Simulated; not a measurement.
# Os2Se4, a composed functional: a self-consistent calculation at fixed positions

Program: an electronic-structure code (development build), plane waves with its own PAW datasets. The cell is a slab in vacuum. It was generated, and needn't be a real material.

## Input

Lengths are in Å, energies in eV and positions fractional. Keys for the starting density, mixing and convergence are left out.

```yaml
crystal:
  lattice:
    - [3.747189, 0.0, 0.0]
    - [-0.008359, -4.925188, 0.0]
    - [0.0, 0.0, 21.85455142]
  atoms:
    - { symbol: Os, position: [0.016557, 0.005585, 0.43177229] }
    - { symbol: Os, position: [0.510607, 0.463298, 0.57387525] }
    - { symbol: Se, position: [0.977669, 0.789888, 0.53819962] }
    - { symbol: Se, position: [0.994314, 0.228401, 0.611065] }
    - { symbol: Se, position: [0.518588, 0.272151, 0.4702185] }
    - { symbol: Se, position: [0.490079, 0.743291, 0.388935] }
kpoints:
  mp_grid: { grid: [5, 4, 1], shift: [0.0, 0.0, 0.0] }
magnetization:
  spin_polarized: false
scf:
  occupations: { method: fermi_dirac }
  lower_state_search: "off"
hamiltonian:
  pseudopotentials: { kind: paw }
  xc: { exchange: rpbe, correlation: pbe }
efield:
  axis: 3
  dipole_correction: true
basis:
  ecutwfc: 420
```

## Result

- Free energy: -44693.9205 eV per cell, -7448.9868 eV per atom (its zero depends on the PAW datasets)
- Energy extrapolated to zero smearing: -44693.8521 eV per cell
- Valence electrons: 96
- k-points at the start of the run: 11
- Spin: not polarised

Electrons near each atom are the smooth valence density's integral over a sphere (radii in Å: Os 1.40, Se 1.40). The spheres may overlap, only waves up to 11 Å⁻¹ are summed, and the values aren't ionic charges.

| Atom | Electrons |
|---|---|
| Os 1 | 14.91 |
| Os 2 | 14.99 |
| Se 3 | 15.08 |
| Se 4 | 15.27 |
| Se 5 | 15.24 |
| Se 6 | 15.07 |

Long-wave Fourier components of the smooth valence density, as the integral over the cell of the density times exp(-iG·r), in electrons:

| h k l | d, Å | Re | Im |
|---|---|---|---|
| 0 0 1 | 21.855 | -83.8 | 1.32 |
| 0 0 2 | 10.927 | 52.5 | -2.15 |
| 0 0 3 | 7.285 | -15.5 | 2.23 |
| 0 0 4 | 5.464 | -13.6 | -1.55 |
| 0 1 0 | 4.925 | 3.09 | -3.52 |
| 0 1 1 | 4.805 | 10.0 | -4.70 |
| 0 1 -1 | 4.805 | -15.7 | 11.3 |
| 0 1 2 | 4.490 | -15.0 | 11.5 |
| 0 1 -2 | 4.490 | 19.5 | -17.0 |
| 0 0 5 | 4.371 | 26.8 | 0.36 |
| 0 1 3 | 4.080 | 7.93 | -15.2 |
| 0 1 -3 | 4.080 | -11.0 | 19.3 |
| 1 0 0 | 3.747 | -0.11 | 2.40 |
| 1 0 1 | 3.693 | -1.63 | 9.06 |

This state isn't known to be the ground state.
